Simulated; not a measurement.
# Bi2O6Al2, r2SCAN: a self-consistent calculation at fixed positions

Program: an electronic-structure code (development build), plane waves with its own PAW datasets. The cell is strained, with displaced atoms. It was generated, and needn't be a real material.

## Input

Lengths are in Å, energies in eV and positions fractional. Keys for the starting density, mixing and convergence are left out.

```yaml
crystal:
  lattice:
    - [2.799639, 4.651979, -0.18835]
    - [-2.639946, 4.55978, -0.053799]
    - [-0.16498, -3.186698, 4.465812]
  atoms:
    - { symbol: Bi, position: [0.02456, 0.972976, 0.978181] }
    - { symbol: Bi, position: [0.492709, 0.472693, 0.462743] }
    - { symbol: O, position: [0.53134, 0.407397, 0.856044] }
    - { symbol: O, position: [0.919807, 0.501044, 0.843516] }
    - { symbol: O, position: [0.432559, 0.951035, 0.851317] }
    - { symbol: O, position: [0.449268, 0.91784, 0.347203] }
    - { symbol: O, position: [0.977294, 0.982771, 0.37301] }
    - { symbol: O, position: [0.002163, 0.462919, 0.381703] }
    - { symbol: Al, position: [0.245853, 0.213965, 0.679686] }
    - { symbol: Al, position: [0.709218, 0.733908, 0.151979] }
kpoints:
  mp_grid: { grid: [4, 4, 4], shift: [0.5, 0.0, 0.5] }
magnetization:
  spin_polarized: false
scf:
  occupations: { method: fermi_dirac }
  lower_state_search: "off"
hamiltonian:
  pseudopotentials: { kind: paw }
  xc: r2scan
basis:
  ecutwfc: 500
```

## Result

- Free energy: -29320.1538 eV per cell, -2932.0154 eV per atom (its zero depends on the PAW datasets)
- Energy extrapolated to zero smearing: -29320.1538 eV per cell
- Valence electrons: 72
- k-points at the start of the run: 32
- Spin: not polarised

Electrons near each atom are the smooth valence density's integral over a sphere (radii in Å: Bi 1.40, O 0.95, Al 1.40). The spheres may overlap, only waves up to 11 Å⁻¹ are summed, and the values aren't ionic charges.

| Atom | Electrons |
|---|---|
| Bi 1 | 12.72 |
| Bi 2 | 12.69 |
| O 3 | 5.86 |
| O 4 | 5.80 |
| O 5 | 5.90 |
| O 6 | 5.84 |
| O 7 | 5.83 |
| O 8 | 5.78 |
| Al 9 | 4.22 |
| Al 10 | 3.69 |

Long-wave Fourier components of the smooth valence density, as the integral over the cell of the density times exp(-iG·r), in electrons:

| h k l | d, Å | Re | Im |
|---|---|---|---|
| 1 1 -1 | 4.412 | -0.12 | -0.74 |
| 0 0 1 | 4.377 | -0.94 | 0.21 |
| 0 1 0 | 4.373 | 0.20 | 0.68 |
| 1 0 0 | 4.367 | -0.18 | -1.68 |
| 1 0 -1 | 3.979 | 11.2 | 4.47 |
| 0 1 -1 | 3.747 | 9.79 | 6.01 |
| 1 1 0 | 3.679 | 9.95 | -5.74 |
| 1 1 -2 | 2.739 | 10.2 | 3.49 |
| 1 -1 0 | 2.716 | 5.21 | -6.69 |
| 2 1 -1 | 2.708 | 6.50 | 0.62 |
| 0 1 1 | 2.694 | 11.4 | -2.41 |
| 1 2 -1 | 2.634 | 5.34 | 3.27 |
| 1 0 1 | 2.616 | 5.43 | -2.62 |
| 2 1 -2 | 2.378 | 3.56 | 0.65 |

This state isn't known to be the ground state.
